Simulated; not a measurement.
# Pb4Pd4O8, a composed functional: a self-consistent calculation at fixed positions

Program: an electronic-structure code (development build), plane waves with its own PAW datasets. The cell is a slab in vacuum. It was generated, and needn't be a real material.

## Input

Lengths are in Å, energies in eV and positions fractional. Keys for the starting density, mixing and convergence are left out.

```yaml
crystal:
  lattice:
    - [4.704688, 0.0, 0.0]
    - [2.441155, 5.447402, 0.0]
    - [0.0, 0.0, 21.439255]
  atoms:
    - { symbol: Pb, position: [0.802297, 0.854112, 0.035954] }
    - { symbol: Pb, position: [0.097213, 0.349657, 0.254962] }
    - { symbol: Pb, position: [0.426197, 0.594984, 0.144038] }
    - { symbol: Pb, position: [0.698079, 0.08821, 0.372791] }
    - { symbol: Pd, position: [0.145461, 0.199223, 0.099342] }
    - { symbol: Pd, position: [0.463039, 0.699906, 0.307079] }
    - { symbol: Pd, position: [0.769291, 0.973364, 0.200603] }
    - { symbol: Pd, position: [0.057866, 0.472593, 0.425815] }
    - { symbol: O, position: [0.69654, 0.499796, 0.065381] }
    - { symbol: O, position: [0.997972, 0.019057, 0.27743] }
    - { symbol: O, position: [0.361149, 0.175203, 0.017462] }
    - { symbol: O, position: [0.692868, 0.680776, 0.245446] }
    - { symbol: O, position: [0.528613, 0.925493, 0.126024] }
    - { symbol: O, position: [0.802241, 0.449598, 0.350449] }
    - { symbol: O, position: [0.86772, 0.23134, 0.162063] }
    - { symbol: O, position: [0.132385, 0.737485, 0.390257] }
kpoints:
  mp_grid: { grid: [4, 4, 1], shift: [0.5, 0.0, 0.0] }
magnetization:
  spin_polarized: false
scf:
  occupations: { method: fermi_dirac, width: 0.1032 }
  lower_state_search: "off"
hamiltonian:
  pseudopotentials: { kind: paw }
  xc: { exchange: r2scan, correlation: pbe }
basis:
  ecutwfc: 500
```

## Result

- Free energy: -80152.1692 eV per cell, -5009.5106 eV per atom (its zero depends on the PAW datasets)
- Energy extrapolated to zero smearing: -80152.0288 eV per cell
- Valence electrons: 176
- k-points at the start of the run: 8
- Spin: not polarised

Electrons near each atom are the smooth valence density's integral over a sphere (radii in Å: Pb 1.40, Pd 1.40, O 0.95). The spheres may overlap, only waves up to 11 Å⁻¹ are summed, and the values aren't ionic charges.

| Atom | Electrons |
|---|---|
| Pb 1 | 11.90 |
| Pb 2 | 12.03 |
| Pb 3 | 12.09 |
| Pb 4 | 11.84 |
| Pd 5 | 17.77 |
| Pd 6 | 18.05 |
| Pd 7 | 17.50 |
| Pd 8 | 17.31 |
| O 9 | 5.63 |
| O 10 | 5.64 |
| O 11 | 5.55 |
| O 12 | 5.94 |
| O 13 | 5.76 |
| O 14 | 5.69 |
| O 15 | 5.80 |
| O 16 | 5.63 |

Long-wave Fourier components of the smooth valence density, as the integral over the cell of the density times exp(-iG·r), in electrons:

| h k l | d, Å | Re | Im |
|---|---|---|---|
| 0 0 1 | 21.439 | 19.5 | -123 |
| 0 0 2 | 10.720 | -21.1 | -9.36 |
| 0 0 3 | 7.146 | 10.3 | -31.1 |
| 0 1 0 | 5.447 | 0.39 | 0.28 |
| 0 0 4 | 5.360 | -16.8 | -7.98 |
| 0 1 1 | 5.280 | 25.1 | -7.74 |
| 0 1 -1 | 5.280 | 18.6 | -5.32 |
| 0 1 2 | 4.856 | -15.5 | -28.0 |
| 0 1 -2 | 4.856 | 5.26 | 9.89 |
| 1 1 0 | 4.345 | -17.1 | -7.50 |
| 0 1 3 | 4.332 | -13.8 | 19.4 |
| 0 1 -3 | 4.332 | 9.78 | 0.60 |
| 1 0 0 | 4.293 | 11.0 | 14.5 |
| 0 0 5 | 4.288 | 5.97 | -9.89 |

This state isn't known to be the ground state.
